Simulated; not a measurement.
# Pt4C4Eu2, LDA: a self-consistent calculation at fixed positions

Program: an electronic-structure code (development build), plane waves with its own PAW datasets. The cell is a slab in vacuum. It was generated, and needn't be a real material.

## Input

Lengths are in Å, energies in eV and positions fractional. Keys for the starting density, mixing and convergence are left out.

```yaml
crystal:
  lattice:
    - [5.650486, 0.0, 0.0]
    - [1.71553, 3.763534, 0.0]
    - [0.0, 0.0, 23.55389288]
  atoms:
    - { symbol: Pt, position: [0.599963, 0.697851, 0.41096583] }
    - { symbol: Pt, position: [0.902047, 0.638747, 0.55439288] }
    - { symbol: Pt, position: [0.779913, 0.124473, 0.48078671] }
    - { symbol: Pt, position: [0.105801, 0.967608, 0.63912547] }
    - { symbol: C, position: [0.433489, 0.262674, 0.42404266] }
    - { symbol: C, position: [0.759242, 0.068302, 0.57274098] }
    - { symbol: C, position: [0.001971, 0.431761, 0.45857472] }
    - { symbol: C, position: [0.307374, 0.321482, 0.60590965] }
    - { symbol: Eu, position: [0.060675, 0.977456, 0.36087453] }
    - { symbol: Eu, position: [0.438871, 0.780815, 0.51216921] }
kpoints:
  mp_grid: { grid: [4, 5, 1], shift: [0.0, 0.0, 0.0] }
magnetization:
  spin_polarized: false
scf:
  occupations: { method: fermi_dirac }
  lower_state_search: "off"
hamiltonian:
  pseudopotentials: { kind: paw }
  xc: lda
efield:
  axis: 3
  dipole_correction: true
basis:
  ecutwfc: 420
```

## Result

- Free energy: -67055.8008 eV per cell, -6705.5801 eV per atom (its zero depends on the PAW datasets)
- Energy extrapolated to zero smearing: -67054.8710 eV per cell
- Valence electrons: 122
- k-points at the start of the run: 11
- Spin: not polarised

Electrons near each atom are the smooth valence density's integral over a sphere (radii in Å: Pt 1.40, C 1.06, Eu 1.40). The spheres may overlap, only waves up to 11 Å⁻¹ are summed, and the values aren't ionic charges.

| Atom | Electrons |
|---|---|
| Pt 1 | 17.16 |
| Pt 2 | 17.62 |
| Pt 3 | 17.33 |
| Pt 4 | 16.62 |
| C 5 | 3.39 |
| C 6 | 4.06 |
| C 7 | 3.35 |
| C 8 | 3.14 |
| Eu 9 | 14.69 |
| Eu 10 | 15.03 |

Long-wave Fourier components of the smooth valence density, as its integral over the cell times exp(-iG·r), in electrons:

| h k l | d, Å | Re | Im |
|---|---|---|---|
| 0 0 1 | 23.554 | -103 | -2.14 |
| 0 0 2 | 11.777 | 56.9 | 3.50 |
| 0 0 3 | 7.851 | -11.9 | -3.58 |
| 0 0 4 | 5.888 | -10.6 | 1.99 |
| 1 0 0 | 5.141 | 13.5 | 11.7 |
| 1 0 1 | 5.023 | 0.40 | -6.59 |
| 1 0 -1 | 5.023 | -13.6 | -23.7 |
| 1 0 2 | 4.712 | -18.2 | 7.23 |
| 1 0 -2 | 4.712 | 1.48 | 36.6 |
| 0 0 5 | 4.711 | 7.72 | 1.24 |
| 1 0 3 | 4.301 | 26.1 | -7.68 |
| 1 0 -3 | 4.301 | 11.4 | -41.1 |
| 0 0 6 | 3.926 | 6.90 | -5.19 |
| 1 1 0 | 3.906 | 15.4 | -16.0 |

This state isn't known to be the ground state.
